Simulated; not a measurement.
# PdCs2Sb6, a composed functional: a self-consistent calculation at fixed positions

Program: an electronic-structure code (development build), plane waves with its own PAW datasets. The cell is a known structure type with other elements put in, then strained and with its atoms displaced. It was generated, and needn't be a real material.

## Input

Lengths are in Å, energies in eV and positions fractional. Keys for the starting density, mixing and convergence are left out.

```yaml
crystal:
  lattice:
    - [-0.015795, 5.284747, 5.434071]
    - [5.345717, 0.122728, 5.295548]
    - [5.283775, 5.084282, 0.18467]
  atoms:
    - { symbol: Pd, position: [0.975553, 0.023718, 0.954689] }
    - { symbol: Cs, position: [0.218856, 0.271029, 0.234148] }
    - { symbol: Cs, position: [0.735106, 0.752509, 0.762756] }
    - { symbol: Sb, position: [0.804451, 0.199171, 0.251985] }
    - { symbol: Sb, position: [0.182167, 0.829998, 0.199971] }
    - { symbol: Sb, position: [0.218431, 0.758554, 0.793005] }
    - { symbol: Sb, position: [0.711474, 0.276237, 0.764062] }
    - { symbol: Sb, position: [0.243631, 0.232882, 0.753893] }
    - { symbol: Sb, position: [0.783388, 0.740183, 0.24275] }
kpoints:
  mp_grid: { grid: [3, 3, 3], shift: [0.0, 0.5, 0.0] }
magnetization:
  spin_polarized: false
scf:
  occupations: { method: fermi_dirac }
  lower_state_search: "off"
hamiltonian:
  pseudopotentials: { kind: paw }
  xc: { exchange: r2scan, correlation: pbe }
basis:
  ecutwfc: 500
```

## Result

- Free energy: -57345.4525 eV per cell, -6371.7169 eV per atom (its zero depends on the PAW datasets)
- Energy extrapolated to zero smearing: -57345.3576 eV per cell
- Valence electrons: 126
- k-points at the start of the run: 14
- Spin: not polarised

Electrons near each atom are the smooth valence density's integral over a sphere (radii in Å: Pd 1.40, Cs 1.40, Sb 1.40). The spheres may overlap, only waves up to 11 Å⁻¹ are summed, and the values aren't ionic charges.

| Atom | Electrons |
|---|---|
| Pd 1 | 18.24 |
| Cs 2 | 6.77 |
| Cs 3 | 6.75 |
| Sb 4 | 13.08 |
| Sb 5 | 13.24 |
| Sb 6 | 13.17 |
| Sb 7 | 13.10 |
| Sb 8 | 13.03 |
| Sb 9 | 13.04 |

Long-wave Fourier components of the smooth valence density, as its integral over the cell times exp(-iG·r), in electrons:

| h k l | d, Å | Re | Im |
|---|---|---|---|
| 1 0 0 | 6.186 | 28.9 | 2.61 |
| 1 1 1 | 6.160 | 21.5 | 4.84 |
| 0 1 0 | 5.965 | 24.3 | -3.08 |
| 0 0 1 | 5.872 | 25.6 | 4.64 |
| 0 1 1 | 5.322 | 28.3 | 0.00 |
| 1 1 0 | 5.265 | 27.9 | 0.71 |
| 1 0 1 | 5.115 | 28.9 | -12.2 |
| 2 1 1 | 3.788 | 2.04 | -2.69 |
| 1 2 1 | 3.760 | 1.42 | -5.66 |
| 1 0 -1 | 3.725 | 2.37 | 4.51 |
| 1 -1 0 | 3.716 | 7.34 | -6.26 |
| 1 1 2 | 3.660 | 1.02 | 8.46 |
| 0 1 -1 | 3.560 | 2.05 | 5.90 |
| 2 2 1 | 3.230 | 7.61 | 3.72 |

This state isn't known to be the ground state.
